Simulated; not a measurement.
# Si, PBE: a self-consistent calculation at fixed positions

Program: an electronic-structure code (development build), plane waves with its own PAW datasets. The system is an isolated atom, molecule or cluster in a periodic box.

## Input

Lengths are in Å, energies in eV and positions fractional. Keys for the starting density, mixing and convergence are left out.

```yaml
crystal:
  lattice:
    - [6.162217, 0.0, 0.0]
    - [0.0, 6.630653, 0.0]
    - [0.0, 0.0, 6.520026]
  atoms:
    - { symbol: Si, position: [0.691125, 0.574305, 0.074989] }
kpoints:
  mp_grid: { grid: [1, 1, 1], shift: [0.0, 0.0, 0.0] }
magnetization:
  spin_polarized: false
scf:
  occupations: { method: fermi_dirac }
  lower_state_search: "off"
hamiltonian:
  pseudopotentials: { kind: paw }
  xc: pbe
basis:
  ecutwfc: 420
```

## Result

- Free energy: -630.6387 eV per cell, -630.6387 eV per atom (its zero depends on the PAW datasets)
- Energy extrapolated to zero smearing: -630.4483 eV per cell
- Valence electrons: 4
- k-points at the start of the run: 1
- Spin: not polarised

Electrons near each atom are the smooth valence density's integral over a sphere (radii in Å: Si 1.40). The spheres may overlap, only waves up to 11 Å⁻¹ are summed, and the values aren't ionic charges.

| Atom | Electrons |
|---|---|
| Si 1 | 2.56 |

Long-wave Fourier components of the smooth valence density, as its integral over the cell times exp(-iG·r), in electrons:

| h k l | d, Å | Re | Im |
|---|---|---|---|
| 0 1 0 | 6.631 | -2.64 | 1.33 |
| 0 0 1 | 6.520 | 2.62 | -1.33 |
| 1 0 0 | 6.162 | -1.04 | 2.67 |
| 0 1 1 | 4.649 | -1.30 | 1.77 |
| 0 1 -1 | 4.649 | -2.20 | -0.01 |
| 1 1 0 | 4.514 | -0.21 | -2.14 |
| 1 -1 0 | 4.514 | 1.59 | -1.44 |
| 1 0 1 | 4.479 | 0.21 | 2.12 |
| 1 0 -1 | 4.479 | -1.59 | 1.42 |
| 1 1 1 | 3.711 | -0.86 | -1.35 |
| 1 1 -1 | 3.711 | 0.58 | -1.49 |
| 1 -1 1 | 3.711 | 0.57 | -1.50 |
| 1 -1 -1 | 3.711 | 1.55 | -0.42 |
| 0 2 0 | 3.315 | 0.72 | -0.98 |

This state isn't known to be the ground state.
